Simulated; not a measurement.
# OH2, a composed functional: a self-consistent calculation at fixed positions

Program: an electronic-structure code (development build), plane waves with its own PAW datasets. The system is an isolated atom, molecule or cluster in a periodic box.

## Input

Lengths are in Å, energies in eV and positions fractional. Keys for the starting density, mixing and convergence are left out.

```yaml
crystal:
  lattice:
    - [9.128, 0.0, 0.0]
    - [0.0, 10.05771, 0.0]
    - [0.0, 0.0, 8.799066]
  atoms:
    - { symbol: O, position: [0.46912975, 0.506506623, 0.513332853] }
    - { symbol: H, position: [0.523717246, 0.425764548, 0.50575254] }
    - { symbol: H, position: [0.53087025, 0.574235452, 0.486667147] }
kpoints:
  mp_grid: { grid: [1, 1, 1], shift: [0, 0, 0] }
magnetization:
  spin_polarized: false
scf:
  occupations: { method: cold, width: 0.016 }
hamiltonian:
  pseudopotentials: { kind: paw }
  xc:
    exchange: pbe
    correlation: pbe
    exx: { coeff: 0.163, omega: 0.299 }
basis:
  ecutwfc: 420
```

## Result

- Free energy: -599.0491 eV per cell, -199.6830 eV per atom (its zero depends on the PAW datasets)
- Valence electrons: 8
- k-points at the start of the run: 1
- Spin: not polarised

Electrons near each atom are the smooth valence density's integral over a sphere (radii in Å: O 0.95, H 0.66). The spheres may overlap, only waves up to 11 Å⁻¹ are summed, and the values aren't ionic charges.

| Atom | Electrons |
|---|---|
| O 1 | 6.04 |
| H 2 | 1.08 |
| H 3 | 1.20 |

Long-wave Fourier components of the smooth valence density, as its integral over the cell times exp(-iG·r), in electrons:

| h k l | d, Å | Re | Im |
|---|---|---|---|
| 0 1 0 | 10.058 | -7.61 | 0.26 |
| 1 0 0 | 9.128 | -7.52 | -1.01 |
| 0 0 1 | 8.799 | -7.59 | 0.50 |
| 1 1 0 | 6.759 | 7.20 | 0.75 |
| 1 -1 0 | 6.759 | 7.12 | 1.24 |
| 0 1 1 | 6.622 | 7.22 | -0.73 |
| 0 1 -1 | 6.622 | 7.22 | 0.24 |
| 1 0 1 | 6.335 | 7.23 | 0.49 |
| 1 0 -1 | 6.335 | 7.05 | 1.43 |
| 1 1 1 | 5.360 | -6.93 | -0.25 |
| 1 1 -1 | 5.360 | -6.75 | -1.18 |
| 1 -1 1 | 5.360 | -6.86 | -0.73 |
| 1 -1 -1 | 5.360 | -6.68 | -1.63 |
| 0 2 0 | 5.029 | 6.58 | -0.47 |

This state isn't known to be the ground state.
